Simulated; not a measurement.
# Pb2, a composed functional: a self-consistent calculation at fixed positions

Program: an electronic-structure code (development build), plane waves with its own PAW datasets. The cell is strained, with displaced atoms. It was generated, and needn't be a real material.

## Input

Lengths are in Å, energies in eV and positions fractional. Keys for the starting density, mixing and convergence are left out.

```yaml
crystal:
  lattice:
    - [-2.39442, 5.112216, 2.420033]
    - [2.520267, 0.041419, 2.463042]
    - [2.496796, 2.574851, 0.06489]
  atoms:
    - { symbol: Pb, position: [0.977897, 0.023068, 0.028085] }
    - { symbol: Pb, position: [0.514455, 0.56541, 0.955352] }
kpoints:
  mp_grid: { grid: [3, 6, 6], shift: [0.5, 0.5, 0.5] }
magnetization:
  spin_polarized: false
scf:
  occupations: { method: fermi_dirac }
  lower_state_search: "off"
hamiltonian:
  pseudopotentials: { kind: paw }
  xc:
    exchange: { pbe: { weight: 1.0, kappa: 0.681, mu: 0.227 } }
    correlation: pbe
basis:
  ecutwfc: 420
```

## Result

- Free energy: -23826.8612 eV per cell, -11913.4306 eV per atom (its zero depends on the PAW datasets)
- Energy extrapolated to zero smearing: -23826.8445 eV per cell
- Valence electrons: 28
- k-points at the start of the run: 54
- Spin: not polarised

Electrons near each atom are the smooth valence density's integral over a sphere (radii in Å: Pb 1.40). The spheres may overlap, only waves up to 11 Å⁻¹ are summed, and the values aren't ionic charges.

| Atom | Electrons |
|---|---|
| Pb 1 | 11.98 |
| Pb 2 | 11.98 |

Long-wave Fourier components of the smooth valence density, as its integral over the cell times exp(-iG·r), in electrons:

| h k l | d, Å | Re | Im |
|---|---|---|---|
| 1 0 0 | 5.666 | -0.06 | 2.61 |
| 1 0 1 | 3.044 | 0.13 | -1.71 |
| 0 1 1 | 3.035 | -0.32 | -1.40 |
| 0 1 0 | 2.948 | 0.53 | 1.87 |
| 1 1 1 | 2.932 | 14.2 | -2.92 |
| 1 -1 0 | 2.869 | 13.5 | 4.22 |
| 2 0 0 | 2.833 | 13.6 | 0.65 |
| 0 0 1 | 2.829 | 13.6 | 0.71 |
| 2 0 1 | 2.555 | 12.3 | 1.24 |
| 1 -1 -1 | 2.476 | 11.2 | 2.86 |
| 1 1 0 | 2.418 | 10.8 | -2.79 |
| 2 1 1 | 2.317 | 0.26 | 1.42 |
| 2 -1 0 | 2.293 | -0.33 | 0.96 |
| 1 0 -1 | 2.213 | 0.09 | 3.36 |

This state isn't known to be the ground state.
